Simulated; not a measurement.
# TlKRb2F6, BLYP: a self-consistent calculation at fixed positions

Program: an electronic-structure code (development build), plane waves with its own PAW datasets. The cell is a known structure type with other elements put in, then strained and with its atoms displaced. It was generated, and needn't be a real material.

## Input

Lengths are in Å, energies in eV and positions fractional. Keys for the starting density, mixing and convergence are left out.

```yaml
crystal:
  lattice:
    - [0.207952, 6.326627, -0.056793]
    - [6.330871, 0.207952, 0.022716]
    - [3.253314, 3.307537, -4.364375]
  atoms:
    - { symbol: Tl, position: [0.999715, 0.993222, 0.000616] }
    - { symbol: K, position: [0.508231, 0.511157, 0.003112] }
    - { symbol: Rb, position: [0.744214, 0.24025, 0.496518] }
    - { symbol: Rb, position: [0.244904, 0.757008, 0.505938] }
    - { symbol: F, position: [0.258535, 0.815109, 0.988508] }
    - { symbol: F, position: [0.824583, 0.732936, 0.994727] }
    - { symbol: F, position: [0.737696, 0.194302, 0.002586] }
    - { symbol: F, position: [0.176674, 0.251409, 0.021104] }
    - { symbol: F, position: [0.209796, 0.194387, 0.600093] }
    - { symbol: F, position: [0.790167, 0.800074, 0.411382] }
kpoints:
  mp_grid: { grid: [4, 4, 4], shift: [0.5, 0.5, 0.0] }
magnetization:
  spin_polarized: false
scf:
  occupations: { method: fermi_dirac }
  lower_state_search: "off"
hamiltonian:
  pseudopotentials: { kind: paw }
  xc: blyp
basis:
  ecutwfc: 420
```

## Result

- Free energy: -24442.1081 eV per cell, -2444.2108 eV per atom (its zero depends on the PAW datasets)
- Energy extrapolated to zero smearing: -24442.1081 eV per cell
- Valence electrons: 82
- k-points at the start of the run: 32
- Spin: not polarised

Electrons near each atom are the smooth valence density's integral over a sphere (radii in Å: Tl 1.40, K 1.40, Rb 1.40, F 0.96). The spheres may overlap, only waves up to 11 Å⁻¹ are summed, and the values aren't ionic charges.

| Atom | Electrons |
|---|---|
| Tl 1 | 12.92 |
| K 2 | 7.95 |
| Rb 3 | 7.46 |
| Rb 4 | 7.45 |
| F 5 | 6.81 |
| F 6 | 6.75 |
| F 7 | 6.76 |
| F 8 | 6.73 |
| F 9 | 6.91 |
| F 10 | 6.87 |

Long-wave Fourier components of the smooth valence density, as its integral over the cell times exp(-iG·r), in electrons:

| h k l | d, Å | Re | Im |
|---|---|---|---|
| 1 0 1 | 5.155 | 12.3 | 0.04 |
| 0 1 0 | 5.132 | 12.0 | 0.77 |
| 0 1 1 | 5.092 | 7.63 | 0.89 |
| 1 0 0 | 5.065 | 11.1 | 0.36 |
| 1 1 1 | 4.622 | 16.3 | -1.06 |
| 0 0 1 | 4.347 | 18.9 | 0.02 |
| 1 -1 0 | 4.327 | 15.4 | -1.85 |
| 1 1 2 | 3.179 | 11.7 | 1.18 |
| 0 2 1 | 3.160 | 12.8 | -0.48 |
| 2 0 1 | 3.158 | 13.8 | -0.65 |
| 1 1 0 | 3.155 | 11.7 | -0.76 |
| 1 -1 1 | 3.095 | 11.8 | -1.48 |
| 1 -1 -1 | 3.039 | 9.31 | -0.11 |
| 2 1 2 | 2.764 | -6.77 | 1.18 |

This state isn't known to be the ground state.
